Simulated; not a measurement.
# Rb3F6Tl, r2SCAN: a self-consistent calculation at fixed positions

Program: an electronic-structure code (development build), plane waves with its own PAW datasets. The cell is strained, with displaced atoms. It was generated, and needn't be a real material.

## Input

Lengths are in Å, energies in eV and positions fractional. Keys for the starting density, mixing and convergence are left out.

```yaml
crystal:
  lattice:
    - [0.107902, 6.828901, -0.093079]
    - [6.153759, 0.107902, -0.055057]
    - [3.170584, 3.535609, -4.895329]
  atoms:
    - { symbol: Rb, position: [0.498058, 0.500217, 0.001074] }
    - { symbol: F, position: [0.204781, 0.206198, 0.582936] }
    - { symbol: F, position: [0.783103, 0.788962, 0.420758] }
    - { symbol: Rb, position: [0.751718, 0.248522, 0.496851] }
    - { symbol: Rb, position: [0.246623, 0.742468, 0.507868] }
    - { symbol: F, position: [0.993164, 0.285653, 0.99526] }
    - { symbol: F, position: [0.287639, 0.996415, 0.000338] }
    - { symbol: F, position: [0.000258, 0.701299, 0.004359] }
    - { symbol: F, position: [0.711138, 0.999511, 0.990289] }
    - { symbol: Tl, position: [0.00399, 0.010706, 0.994936] }
kpoints:
  mp_grid: { grid: [4, 4, 4], shift: [0.0, 0.0, 0.0] }
magnetization:
  spin_polarized: false
scf:
  occupations: { method: fermi_dirac }
  lower_state_search: "off"
hamiltonian:
  pseudopotentials: { kind: paw }
  xc: r2scan
total_charge: -1
basis:
  ecutwfc: 500
```

## Result

- Free energy: -26146.2689 eV per cell, -2614.6269 eV per atom (its zero depends on the PAW datasets)
- Energy extrapolated to zero smearing: -26146.2443 eV per cell
- Valence electrons: 83
- k-points at the start of the run: 36
- Spin: not polarised

Electrons near each atom are the smooth valence density's integral over a sphere (radii in Å: Rb 1.40, F 0.96, Tl 1.40). The spheres may overlap, only waves up to 11 Å⁻¹ are summed, and the values aren't ionic charges.

| Atom | Electrons |
|---|---|
| Rb 1 | 7.48 |
| F 2 | 6.79 |
| F 3 | 6.77 |
| Rb 4 | 7.50 |
| Rb 5 | 7.50 |
| F 6 | 7.00 |
| F 7 | 6.81 |
| F 8 | 6.85 |
| F 9 | 6.79 |
| Tl 10 | 13.01 |

Long-wave Fourier components of the smooth valence density, as its integral over the cell times exp(-iG·r), in electrons:

| h k l | d, Å | Re | Im |
|---|---|---|---|
| 1 0 1 | 5.642 | 17.0 | 0.29 |
| 1 0 0 | 5.500 | 17.1 | 0.07 |
| 0 1 1 | 5.224 | 16.7 | 0.17 |
| 0 1 0 | 5.146 | 16.4 | -0.55 |
| 0 0 1 | 4.819 | 18.0 | 0.98 |
| 1 1 1 | 4.646 | 10.1 | -0.52 |
| 1 -1 0 | 4.496 | 9.26 | 1.13 |
| 2 0 1 | 3.412 | 35.5 | 0.78 |
| 1 1 2 | 3.398 | 6.21 | -0.88 |
| 1 -1 1 | 3.297 | 4.46 | 0.11 |
| 1 1 0 | 3.294 | 5.75 | -1.06 |
| 1 -1 -1 | 3.278 | 5.60 | -0.10 |
| 0 2 1 | 3.075 | 32.8 | -0.39 |
| 1 0 2 | 2.938 | 2.25 | 0.21 |

This state isn't known to be the ground state.
